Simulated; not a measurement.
# Be2Li2P2O6Ga2In2, r2SCAN: a self-consistent calculation at fixed positions

Program: an electronic-structure code (development build), plane waves with its own PAW datasets. The cell is a stack of two films. It was generated, and needn't be a real material.

## Input

Lengths are in Å, energies in eV and positions fractional. Keys for the starting density, mixing and convergence are left out.

```yaml
crystal:
  lattice:
    - [3.483152, -0.016698, -0.027861]
    - [0.816564, 3.138157, 0.008134]
    - [-0.143661, 0.08148, 18.459224]
  atoms:
    - { symbol: Be, position: [0.686815, 0.32469, 0.18676] }
    - { symbol: Be, position: [0.175204, 0.825156, 0.190312] }
    - { symbol: Li, position: [0.17018, 0.342859, 0.054658] }
    - { symbol: Li, position: [0.655186, 0.839958, 0.328123] }
    - { symbol: P, position: [0.105811, 0.371504, 0.281679] }
    - { symbol: P, position: [0.682756, 0.861275, 0.110757] }
    - { symbol: O, position: [0.667108, 0.497409, 0.491565] }
    - { symbol: O, position: [0.981262, 0.869743, 0.772848] }
    - { symbol: O, position: [0.70332, 0.502686, 0.678124] }
    - { symbol: O, position: [0.001714, 0.881262, 0.967901] }
    - { symbol: O, position: [0.366219, 0.173507, 0.577335] }
    - { symbol: O, position: [0.393367, 0.154032, 0.871301] }
    - { symbol: Ga, position: [0.703158, 0.530825, 0.581609] }
    - { symbol: Ga, position: [0.959218, 0.850662, 0.865134] }
    - { symbol: In, position: [0.379011, 0.173009, 0.432731] }
    - { symbol: In, position: [0.370503, 0.14417, 0.726996] }
kpoints:
  mp_grid: { grid: [5, 6, 1], shift: [0.0, 0.0, 0.5] }
magnetization:
  spin_polarized: false
scf:
  occupations: { method: gaussian, width: 0.0276 }
  lower_state_search: "off"
hamiltonian:
  pseudopotentials: { kind: paw }
  xc: r2scan
basis:
  ecutwfc: 500
```

## Result

- Free energy: -24327.0506 eV per cell, -1520.4407 eV per atom (its zero depends on the PAW datasets)
- Energy extrapolated to zero smearing: -24327.0492 eV per cell
- Valence electrons: 108
- k-points at the start of the run: 16
- Spin: not polarised

Electrons near each atom are the smooth valence density's integral over a sphere (radii in Å: Be 1.31, Li 1.40, P 1.39, O 0.95, Ga 1.40, In 1.40). The spheres may overlap, only waves up to 11 Å⁻¹ are summed, and the values aren't ionic charges.

| Atom | Electrons |
|---|---|
| Be 1 | 2.36 |
| Be 2 | 2.21 |
| Li 3 | 2.91 |
| Li 4 | 3.39 |
| P 5 | 4.61 |
| P 6 | 4.72 |
| O 7 | 5.89 |
| O 8 | 5.88 |
| O 9 | 5.81 |
| O 10 | 5.44 |
| O 11 | 5.72 |
| O 12 | 5.62 |
| Ga 13 | 13.67 |
| Ga 14 | 13.10 |
| In 15 | 11.61 |
| In 16 | 11.56 |

Long-wave Fourier components of the smooth valence density, as its integral over the cell times exp(-iG·r), in electrons:

| h k l | d, Å | Re | Im |
|---|---|---|---|
| 0 0 1 | 18.457 | -13.5 | 27.5 |
| 0 0 2 | 9.229 | 1.16 | 3.73 |
| 0 0 3 | 6.152 | -9.75 | 2.08 |
| 0 0 4 | 4.614 | -4.51 | -0.51 |
| 0 0 5 | 3.691 | -4.06 | -1.60 |
| 1 0 0 | 3.375 | -5.81 | 3.15 |
| 1 0 -1 | 3.330 | 26.1 | -8.05 |
| 1 0 1 | 3.309 | 21.1 | -3.65 |
| 1 0 -2 | 3.188 | -15.6 | -6.96 |
| 1 0 2 | 3.152 | 5.83 | 15.4 |
| 0 1 0 | 3.142 | 6.86 | -5.25 |
| 0 1 1 | 3.102 | 15.4 | 19.8 |
| 0 1 -1 | 3.093 | 19.4 | 8.57 |
| 0 0 6 | 3.076 | -13.5 | -7.43 |

This state isn't known to be the ground state.
